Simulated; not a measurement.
# Cu2La2Se2O2, PBE +U: a self-consistent calculation at fixed positions

Program: an electronic-structure code (development build), plane waves with its own PAW datasets. The cell is strained, with displaced atoms. It was generated, and needn't be a real material.

## Input

Lengths are in Å, energies in eV and positions fractional. Keys for the starting density, mixing and convergence are left out.

```yaml
crystal:
  lattice:
    - [4.104741, -0.12797, -0.092513]
    - [-0.12797, 4.07327, -0.093283]
    - [-0.200112, -0.201779, 8.456676]
  atoms:
    - { symbol: Cu, position: [0.255643, 0.747089, 0.497627] }
    - { symbol: Cu, position: [0.754847, 0.27093, 0.491675] }
    - { symbol: La, position: [0.262331, 0.225317, 0.138579] }
    - { symbol: La, position: [0.752138, 0.763547, 0.864064] }
    - { symbol: Se, position: [0.247351, 0.256192, 0.674802] }
    - { symbol: Se, position: [0.763147, 0.740402, 0.322377] }
    - { symbol: O, position: [0.242771, 0.761037, 0.990397] }
    - { symbol: O, position: [0.735286, 0.251071, 0.996438] }
kpoints:
  mp_grid: { grid: [5, 5, 2], shift: [0.5, 0.0, 0.5] }
magnetization:
  spin_polarized: true
scf:
  occupations: { method: fermi_dirac }
hamiltonian:
  pseudopotentials: { kind: paw }
  xc: pbe
  hubbard: { projectors: atomic, sites: [{ species: Cu, l: d, u_eff: 1.79 }] }
basis:
  ecutwfc: 420
```

## Result

- Free energy: -37833.9036 eV per cell, -4729.2379 eV per atom (its zero depends on the PAW datasets)
- Energy extrapolated to zero smearing: -37833.9036 eV per cell
- Valence electrons: 104
- k-points at the start of the run: 25
- Spin: collinear, with every site's spin moment under 0.01 μB

Electrons near each atom are the smooth valence density's integral over a sphere (radii in Å: Cu 1.40, La 1.40, Se 1.40, O 0.95). The spheres may overlap, only waves up to 11 Å⁻¹ are summed, and the values aren't ionic charges.

| Atom | Electrons |
|---|---|
| Cu 1 | 18.53 |
| Cu 2 | 18.54 |
| La 3 | 8.33 |
| La 4 | 8.39 |
| Se 5 | 15.17 |
| Se 6 | 15.20 |
| O 7 | 5.75 |
| O 8 | 5.73 |

Long-wave Fourier components of the smooth valence density, as its integral over the cell times exp(-iG·r), in electrons:

| h k l | d, Å | Re | Im |
|---|---|---|---|
| 0 0 1 | 8.443 | -26.1 | -0.94 |
| 0 0 2 | 4.221 | 25.8 | 2.85 |
| 1 0 0 | 4.095 | 0.54 | -0.03 |
| 0 1 0 | 4.064 | -1.93 | 0.16 |
| 1 0 -1 | 3.757 | -15.4 | 0.69 |
| 0 1 -1 | 3.734 | -8.85 | 0.06 |
| 1 0 1 | 3.616 | 13.5 | -0.05 |
| 0 1 1 | 3.594 | 16.9 | 0.22 |
| 1 0 -2 | 3.013 | 25.4 | -1.18 |
| 0 1 -2 | 3.002 | 23.3 | 0.59 |
| 1 -1 0 | 2.982 | -8.54 | -3.25 |
| 1 0 2 | 2.871 | -25.9 | 0.69 |
| 0 1 2 | 2.858 | -24.7 | -0.61 |
| 0 0 3 | 2.814 | -5.16 | -1.07 |

This state isn't known to be the ground state.
